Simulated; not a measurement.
# Os10Hf6, a composed functional: a self-consistent calculation at fixed positions

Program: an electronic-structure code (development build), plane waves with its own PAW datasets. The cell is a known structure type with other elements put in, at an estimated volume. It was generated, and needn't be a real material.

## Input

Lengths are in Å, energies in eV and positions fractional. Keys for the starting density, mixing and convergence are left out.

```yaml
crystal:
  lattice:
    - [5.632338, 0.0, 0.0]
    - [0.0, 10.830643, 0.0]
    - [0.0, 0.0, 4.289863]
  atoms:
    - { symbol: Os, position: [0.303, 0.383, 0.5] }
    - { symbol: Os, position: [0.697, 0.617, 0.5] }
    - { symbol: Os, position: [0.803, 0.117, 0.5] }
    - { symbol: Os, position: [0.197, 0.883, 0.5] }
    - { symbol: Hf, position: [0.0, 0.0, 0.0] }
    - { symbol: Hf, position: [0.5, 0.5, 0.0] }
    - { symbol: Hf, position: [0.353, 0.132, 0.5] }
    - { symbol: Hf, position: [0.647, 0.868, 0.5] }
    - { symbol: Hf, position: [0.853, 0.368, 0.5] }
    - { symbol: Hf, position: [0.147, 0.632, 0.5] }
    - { symbol: Os, position: [0.0, 0.5, 0.0] }
    - { symbol: Os, position: [0.5, 0.0, 0.0] }
    - { symbol: Os, position: [0.119, 0.229, 0.0] }
    - { symbol: Os, position: [0.881, 0.771, 0.0] }
    - { symbol: Os, position: [0.619, 0.271, 0.0] }
    - { symbol: Os, position: [0.381, 0.729, 0.0] }
kpoints:
  mp_grid: { grid: [3, 2, 4], shift: [0.0, 0.0, 0.5] }
magnetization:
  spin_polarized: false
scf:
  occupations: { method: methfessel_paxton, width: 0.1564 }
  lower_state_search: "off"
hamiltonian:
  pseudopotentials: { kind: paw }
  xc: { exchange: r2scan, correlation: pbe }
basis:
  ecutwfc: 500
```

## Result

- Free energy: -208343.2177 eV per cell, -13021.4511 eV per atom (its zero depends on the PAW datasets)
- Energy extrapolated to zero smearing: -208343.2170 eV per cell
- Valence electrons: 316
- k-points at the start of the run: 8
- Spin: not polarised

Electrons near each atom are the smooth valence density's integral over a sphere (radii in Å: Os 1.40, Hf 1.40). The spheres may overlap, only waves up to 11 Å⁻¹ are summed, and the values aren't ionic charges.

| Atom | Electrons |
|---|---|
| Os 1 | 15.02 |
| Os 2 | 15.02 |
| Os 3 | 15.02 |
| Os 4 | 15.02 |
| Hf 5 | 24.48 |
| Hf 6 | 24.48 |
| Hf 7 | 24.40 |
| Hf 8 | 24.40 |
| Hf 9 | 24.40 |
| Hf 10 | 24.40 |
| Os 11 | 14.98 |
| Os 12 | 14.98 |
| Os 13 | 14.92 |
| Os 14 | 14.92 |
| Os 15 | 14.92 |
| Os 16 | 14.92 |

Long-wave Fourier components of the smooth valence density, as its integral over the cell times exp(-iG·r), in electrons:

| h k l | d, Å | Re | Im |
|---|---|---|---|
| 0 2 0 | 5.415 | 17.9 | 0.00 |
| 1 1 0 | 4.997 | -0.11 | 0.00 |
| 1 -1 0 | 4.997 | -0.11 | 0.00 |
| 0 0 1 | 4.290 | -18.0 | 0.00 |
| 1 2 0 | 3.904 | -29.4 | 0.00 |
| 1 -2 0 | 3.904 | 29.4 | 0.00 |
| 0 2 1 | 3.363 | 21.0 | 0.00 |
| 0 2 -1 | 3.363 | 21.0 | 0.00 |
| 1 1 1 | 3.255 | 41.3 | 0.00 |
| 1 1 -1 | 3.255 | 41.3 | 0.00 |
| 1 -1 1 | 3.255 | 41.3 | 0.00 |
| 1 -1 -1 | 3.255 | 41.3 | 0.00 |
| 1 3 0 | 3.039 | 32.5 | 0.00 |
| 1 -3 0 | 3.039 | 32.5 | 0.00 |

This state isn't known to be the ground state.
